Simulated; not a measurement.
# W7, r2SCAN: a self-consistent calculation at fixed positions

Program: an electronic-structure code (development build), plane waves with its own PAW datasets. The system is an isolated atom, molecule or cluster in a periodic box.

## Input

Lengths are in Å, energies in eV and positions fractional. Keys for the starting density, mixing and convergence are left out.

```yaml
crystal:
  lattice:
    - [11.929866, 0.0, 0.0]
    - [0.0, 12.088905, 0.0]
    - [0.0, 0.0, 13.886185]
  atoms:
    - { symbol: W, position: [0.581889117, 0.488508462, 0.318079541] }
    - { symbol: W, position: [0.370239799, 0.411028378, 0.358522402] }
    - { symbol: W, position: [0.414467051, 0.634631004, 0.361544132] }
    - { symbol: W, position: [0.422731745, 0.511216276, 0.681920459] }
    - { symbol: W, position: [0.503670706, 0.500443653, 0.500286554] }
    - { symbol: W, position: [0.629760201, 0.587126792, 0.640484318] }
    - { symbol: W, position: [0.584464881, 0.365368996, 0.637412455] }
kpoints:
  mp_grid: { grid: [1, 1, 1], shift: [0.0, 0.0, 0.0] }
magnetization:
  spin_polarized: false
scf:
  occupations: { method: fermi_dirac }
  lower_state_search: "off"
hamiltonian:
  pseudopotentials: { kind: paw }
  xc: r2scan
basis:
  ecutwfc: 500
```

## Result

- Free energy: -72745.0127 eV per cell, -10392.1447 eV per atom (its zero depends on the PAW datasets)
- Energy extrapolated to zero smearing: -72744.7625 eV per cell
- Valence electrons: 98
- k-points at the start of the run: 1
- Spin: not polarised

Electrons near each atom are the smooth valence density's integral over a sphere (radii in Å: W 1.40). The spheres may overlap, only waves up to 11 Å⁻¹ are summed, and the values aren't ionic charges.

| Atom | Electrons |
|---|---|
| W 1 | 12.13 |
| W 2 | 12.10 |
| W 3 | 12.11 |
| W 4 | 12.16 |
| W 5 | 12.32 |
| W 6 | 12.16 |
| W 7 | 12.16 |

Long-wave Fourier components of the smooth valence density, as its integral over the cell times exp(-iG·r), in electrons:

| h k l | d, Å | Re | Im |
|---|---|---|---|
| 0 0 1 | 13.886 | -59.3 | -0.10 |
| 0 1 0 | 12.089 | -80.7 | -0.12 |
| 1 0 0 | 11.930 | -78.3 | 0.57 |
| 0 1 1 | 9.118 | 51.5 | 0.07 |
| 0 1 -1 | 9.118 | 46.2 | 0.06 |
| 1 0 1 | 9.049 | 34.7 | -0.61 |
| 1 0 -1 | 9.049 | 61.2 | -0.33 |
| 1 1 0 | 8.491 | 65.7 | -0.54 |
| 1 -1 0 | 8.491 | 64.1 | -0.71 |
| 1 1 1 | 7.244 | -36.1 | 0.61 |
| 1 1 -1 | 7.244 | -44.3 | 0.25 |
| 1 -1 1 | 7.244 | -27.7 | 0.72 |
| 1 -1 -1 | 7.244 | -50.8 | 0.35 |
| 0 0 2 | 6.943 | -12.1 | -0.10 |

This state isn't known to be the ground state.
